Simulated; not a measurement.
# Au9K6, a composed functional: a self-consistent calculation at fixed positions

Program: an electronic-structure code (development build), plane waves with its own PAW datasets. The cell is a slab in vacuum. It was generated, and needn't be a real material.

## Input

Lengths are in Å, energies in eV and positions fractional. Keys for the starting density, mixing and convergence are left out.

```yaml
crystal:
  lattice:
    - [5.0171, 0.0, 0.0]
    - [-0.003498, -5.700204, 0.0]
    - [0.0, 0.0, 30.62174762]
  atoms:
    - { symbol: Au, position: [0.384041, 0.401429, 0.38358897] }
    - { symbol: Au, position: [0.908, 0.877054, 0.54867693] }
    - { symbol: Au, position: [0.404468, 0.41896, 0.71344393] }
    - { symbol: Au, position: [0.886854, 0.588473, 0.37634542] }
    - { symbol: Au, position: [0.420673, 0.139257, 0.54249349] }
    - { symbol: Au, position: [0.900352, 0.612579, 0.7224195] }
    - { symbol: Au, position: [0.864559, 0.145148, 0.37124211] }
    - { symbol: Au, position: [0.400703, 0.625553, 0.54444553] }
    - { symbol: Au, position: [0.892456, 0.168071, 0.71194467] }
    - { symbol: K, position: [0.38343, 0.879815, 0.30824855] }
    - { symbol: K, position: [0.889348, 0.376646, 0.48004272] }
    - { symbol: K, position: [0.387093, 0.89629, 0.64644355] }
    - { symbol: K, position: [0.927476, 0.396862, 0.2775805] }
    - { symbol: K, position: [0.441993, 0.897628, 0.44737899] }
    - { symbol: K, position: [0.903942, 0.412638, 0.616942] }
kpoints:
  mp_grid: { grid: [4, 3, 1], shift: [0.0, 0.0, 0.0] }
magnetization:
  spin_polarized: false
scf:
  occupations: { method: fermi_dirac }
  lower_state_search: "off"
hamiltonian:
  pseudopotentials: { kind: paw }
  xc: { exchange: r2scan, correlation: pbe }
efield:
  axis: 3
  dipole_correction: true
  amplitude: -0.01
basis:
  ecutwfc: 500
```

## Result

- Free energy: -127710.9591 eV per cell, -8514.0639 eV per atom (its zero depends on the PAW datasets)
- Energy extrapolated to zero smearing: -127710.8765 eV per cell
- Valence electrons: 225
- k-points at the start of the run: 7
- Spin: not polarised

Electrons near each atom are the smooth valence density's integral over a sphere (radii in Å: Au 1.40, K 1.40). The spheres may overlap, only waves up to 11 Å⁻¹ are summed, and the values aren't ionic charges.

| Atom | Electrons |
|---|---|
| Au 1 | 17.83 |
| Au 2 | 17.78 |
| Au 3 | 17.77 |
| Au 4 | 17.89 |
| Au 5 | 17.79 |
| Au 6 | 17.81 |
| Au 7 | 17.85 |
| Au 8 | 17.80 |
| Au 9 | 17.80 |
| K 10 | 7.83 |
| K 11 | 7.84 |
| K 12 | 7.82 |
| K 13 | 7.83 |
| K 14 | 7.84 |
| K 15 | 7.84 |

Long-wave Fourier components of the smooth valence density, as its integral over the cell times exp(-iG·r), in electrons:

| h k l | d, Å | Re | Im |
|---|---|---|---|
| 0 0 1 | 30.622 | -141 | 23.7 |
| 0 0 2 | 15.311 | -2.97 | 1.89 |
| 0 0 3 | 10.207 | 45.6 | -31.7 |
| 0 0 4 | 7.655 | 5.29 | -4.55 |
| 0 0 5 | 6.124 | -25.0 | 81.1 |
| 0 1 0 | 5.700 | -25.6 | -14.5 |
| 0 1 1 | 5.604 | 4.40 | -0.49 |
| 0 1 -1 | 5.604 | 7.86 | 7.18 |
| 0 1 2 | 5.342 | 33.3 | 3.35 |
| 0 1 -2 | 5.342 | 11.8 | 26.8 |
| 0 0 6 | 5.104 | -17.1 | -106 |
| 1 0 0 | 5.017 | 9.54 | 13.6 |
| 0 1 3 | 4.977 | -41.5 | 11.5 |
| 0 1 -3 | 4.977 | 0.22 | -46.6 |

This state isn't known to be the ground state.
